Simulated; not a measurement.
# FeSc3C4, PBE: a self-consistent calculation at fixed positions

Program: an electronic-structure code (development build), plane waves with its own PAW datasets. The cell matches entry 4109720 of the Crystallography Open Database, at 1.045 times its volume per atom.

## Input

Lengths are in Å, energies in eV and positions fractional. Keys for the starting density, mixing and convergence are left out.

```yaml
crystal:
  lattice:
    - [0.0, 4.447182, 0.0]
    - [3.419168, 0.0, 0.0]
    - [1.709584, 2.223591, -6.138193]
  atoms:
    - { symbol: Fe, position: [0.0, 0.5, 0.0] }
    - { symbol: Sc, position: [0.5, 0.0, 0.0] }
    - { symbol: Sc, position: [0.81111, 0.81111, 0.37778] }
    - { symbol: Sc, position: [0.18889, 0.18889, 0.62222] }
    - { symbol: C, position: [0.4598, 0.6252, 0.7496] }
    - { symbol: C, position: [0.7906, 0.6252, 0.7496] }
    - { symbol: C, position: [0.5402, 0.3748, 0.2504] }
    - { symbol: C, position: [0.2094, 0.3748, 0.2504] }
kpoints:
  mp_grid: { grid: [4, 6, 3], shift: [0.0, 0.0, 0.0] }
magnetization:
  spin_polarized: false
scf:
  occupations: { method: methfessel_paxton, width: 0.0157 }
  lower_state_search: "off"
hamiltonian:
  pseudopotentials: { kind: paw }
  xc: pbe
basis:
  ecutwfc: 420
```

## Result

- Free energy: -11895.0949 eV per cell, -1486.8869 eV per atom (its zero depends on the PAW datasets)
- Energy extrapolated to zero smearing: -11895.0949 eV per cell
- Valence electrons: 65
- k-points at the start of the run: 38
- Spin: not polarised

Electrons near each atom are the smooth valence density's integral over a sphere (radii in Å: Fe 1.40, Sc 1.40, C 1.06). The spheres may overlap, only waves up to 11 Å⁻¹ are summed, and the values aren't ionic charges.

| Atom | Electrons |
|---|---|
| Fe 1 | 16.06 |
| Sc 2 | 9.89 |
| Sc 3 | 9.78 |
| Sc 4 | 9.78 |
| C 5 | 4.04 |
| C 6 | 4.04 |
| C 7 | 4.04 |
| C 8 | 4.04 |

Long-wave Fourier components of the smooth valence density, as its integral over the cell times exp(-iG·r), in electrons:

| h k l | d, Å | Re | Im |
|---|---|---|---|
| 0 0 1 | 6.138 | 10.5 | 0.00 |
| 1 0 0 | 4.181 | 7.05 | 0.00 |
| 1 0 1 | 4.181 | 7.05 | 0.00 |
| 0 1 0 | 3.294 | -7.37 | 0.00 |
| 0 1 1 | 3.294 | -7.37 | 0.00 |
| 0 0 2 | 3.069 | 8.95 | 0.00 |
| 1 0 2 | 3.011 | -3.20 | 0.00 |
| 1 0 -1 | 3.011 | -3.20 | 0.00 |
| 1 1 1 | 2.711 | -0.66 | 0.00 |
| 1 -1 0 | 2.711 | -0.65 | 0.00 |
| 0 1 2 | 2.624 | -9.25 | 0.00 |
| 0 1 -1 | 2.624 | -9.25 | 0.00 |
| 1 1 0 | 2.480 | -23.0 | 0.00 |
| 1 1 2 | 2.480 | -23.0 | 0.00 |

This state isn't known to be the ground state.
